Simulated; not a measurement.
# Sr2Br4Cl8, r2SCAN: a self-consistent calculation at fixed positions

Program: an electronic-structure code (development build), plane waves with its own PAW datasets. The cell is a known structure type with other elements put in, at an estimated volume. It was generated, and needn't be a real material.

## Input

Lengths are in Å, energies in eV and positions fractional. Keys for the starting density, mixing and convergence are left out.

```yaml
crystal:
  lattice:
    - [7.219215, 0.0, 0.0]
    - [3.609607, -7.697345, 0.0]
    - [0.0, 0.0, -7.217766]
  atoms:
    - { symbol: Sr, position: [0.25, 0.5, 0.75] }
    - { symbol: Sr, position: [0.75, 0.5, 0.25] }
    - { symbol: Br, position: [0.5746, 0.8508, 0.75] }
    - { symbol: Br, position: [0.9254, 0.1492, 0.75] }
    - { symbol: Br, position: [0.4254, 0.1492, 0.25] }
    - { symbol: Br, position: [0.0746, 0.8508, 0.25] }
    - { symbol: Cl, position: [0.489, 0.7106, 0.8995] }
    - { symbol: Cl, position: [0.011, 0.2894, 0.8995] }
    - { symbol: Cl, position: [0.6996, 0.2894, 0.6005] }
    - { symbol: Cl, position: [0.8004, 0.7106, 0.6005] }
    - { symbol: Cl, position: [0.511, 0.2894, 0.1005] }
    - { symbol: Cl, position: [0.989, 0.7106, 0.1005] }
    - { symbol: Cl, position: [0.3004, 0.7106, 0.3995] }
    - { symbol: Cl, position: [0.1996, 0.2894, 0.3995] }
kpoints:
  mp_grid: { grid: [3, 3, 3], shift: [0.0, 0.0, 0.5] }
magnetization:
  spin_polarized: false
scf:
  occupations: { method: fermi_dirac }
  lower_state_search: "off"
hamiltonian:
  pseudopotentials: { kind: paw }
  xc: r2scan
basis:
  ecutwfc: 500
```

## Result

- Free energy: -26933.9062 eV per cell, -1923.8504 eV per atom (its zero depends on the PAW datasets)
- Energy extrapolated to zero smearing: -26933.7686 eV per cell
- Valence electrons: 104
- k-points at the start of the run: 8
- Spin: not polarised

Electrons near each atom are the smooth valence density's integral over a sphere (radii in Å: Sr 1.40, Br 1.40, Cl 1.28). The spheres may overlap, only waves up to 11 Å⁻¹ are summed, and the values aren't ionic charges.

| Atom | Electrons |
|---|---|
| Sr 1 | 7.93 |
| Sr 2 | 7.93 |
| Br 3 | 7.20 |
| Br 4 | 7.20 |
| Br 5 | 7.20 |
| Br 6 | 7.20 |
| Cl 7 | 6.64 |
| Cl 8 | 6.64 |
| Cl 9 | 6.64 |
| Cl 10 | 6.64 |
| Cl 11 | 6.64 |
| Cl 12 | 6.64 |
| Cl 13 | 6.64 |
| Cl 14 | 6.64 |

Long-wave Fourier components of the smooth valence density, as its integral over the cell times exp(-iG·r), in electrons:

| h k l | d, Å | Re | Im |
|---|---|---|---|
| 0 1 0 | 7.697 | -15.0 | 0.00 |
| 1 0 1 | 4.845 | -6.17 | 0.00 |
| 1 0 -1 | 4.845 | 6.17 | 0.00 |
| 1 1 1 | 4.845 | 6.17 | 0.00 |
| 1 1 -1 | 4.845 | -6.17 | 0.00 |
| 0 2 0 | 3.849 | -24.9 | 0.00 |
| 1 2 1 | 3.619 | 30.0 | 0.00 |
| 1 2 -1 | 3.619 | -30.0 | 0.00 |
| 1 -1 1 | 3.619 | -30.0 | 0.00 |
| 1 -1 -1 | 3.619 | 30.0 | 0.00 |
| 2 1 0 | 3.610 | 12.3 | 0.00 |
| 0 0 2 | 3.609 | -14.9 | 0.00 |
| 2 0 0 | 3.268 | 0.48 | 0.00 |
| 2 2 0 | 3.268 | 0.48 | 0.00 |

This state isn't known to be the ground state.
